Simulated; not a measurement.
# Co3IB2, a composed functional: a self-consistent calculation at fixed positions

Program: an electronic-structure code (development build), plane waves with its own PAW datasets. The cell is a known structure type with other elements put in, at an estimated volume. It was generated, and needn't be a real material.

## Input

Lengths are in Å, energies in eV and positions fractional. Keys for the starting density, mixing and convergence are left out.

```yaml
crystal:
  lattice:
    - [2.892326, 5.009651, 0.0]
    - [-2.892326, 5.009651, 0.0]
    - [0.0, 0.0, 3.19051]
  atoms:
    - { symbol: Co, position: [0.5, 0.5, 0.5] }
    - { symbol: Co, position: [0.5, 0.0, 0.5] }
    - { symbol: Co, position: [0.0, 0.5, 0.5] }
    - { symbol: I, position: [0.0, 0.0, 0.0] }
    - { symbol: B, position: [0.3333, 0.3334, 0.0] }
    - { symbol: B, position: [0.6666, 0.6667, 0.0] }
kpoints:
  mp_grid: { grid: [4, 4, 6], shift: [0.0, 0.0, 0.5] }
magnetization:
  spin_polarized: false
scf:
  occupations: { method: fermi_dirac }
  lower_state_search: "off"
hamiltonian:
  pseudopotentials: { kind: paw }
  xc: { exchange: { rpbe: 0.12, rpw86: 0.88 }, correlation: pbe }
basis:
  ecutwfc: 420
```

## Result

- Free energy: -23321.2902 eV per cell, -3886.8817 eV per atom (its zero depends on the PAW datasets)
- Energy extrapolated to zero smearing: -23321.1223 eV per cell
- Valence electrons: 74
- k-points at the start of the run: 21
- Spin: not polarised

Electrons near each atom are the smooth valence density's integral over a sphere (radii in Å: Co 1.39, I 1.40, B 1.15). The spheres may overlap, only waves up to 11 Å⁻¹ are summed, and the values aren't ionic charges.

| Atom | Electrons |
|---|---|
| Co 1 | 16.40 |
| Co 2 | 16.40 |
| Co 3 | 16.40 |
| I 4 | 14.93 |
| B 5 | 2.52 |
| B 6 | 2.52 |

Long-wave Fourier components of the smooth valence density, as its integral over the cell times exp(-iG·r), in electrons:

| h k l | d, Å | Re | Im |
|---|---|---|---|
| 0 1 0 | 5.010 | -3.62 | 0.00 |
| 1 0 0 | 5.010 | -3.62 | 0.00 |
| 1 1 0 | 5.010 | -3.62 | 0.00 |
| 0 0 1 | 3.191 | -25.3 | 0.00 |
| 1 -1 0 | 2.892 | -0.13 | 0.00 |
| 1 2 0 | 2.892 | -0.13 | 0.00 |
| 2 1 0 | 2.892 | -0.13 | 0.00 |
| 0 1 1 | 2.691 | 19.9 | 0.00 |
| 0 1 -1 | 2.691 | 19.9 | 0.00 |
| 1 0 1 | 2.691 | 19.9 | 0.00 |
| 1 0 -1 | 2.691 | 19.9 | 0.00 |
| 1 1 1 | 2.691 | 19.9 | 0.00 |
| 1 1 -1 | 2.691 | 19.9 | 0.00 |
| 0 2 0 | 2.505 | 41.5 | 0.00 |

This state isn't known to be the ground state.
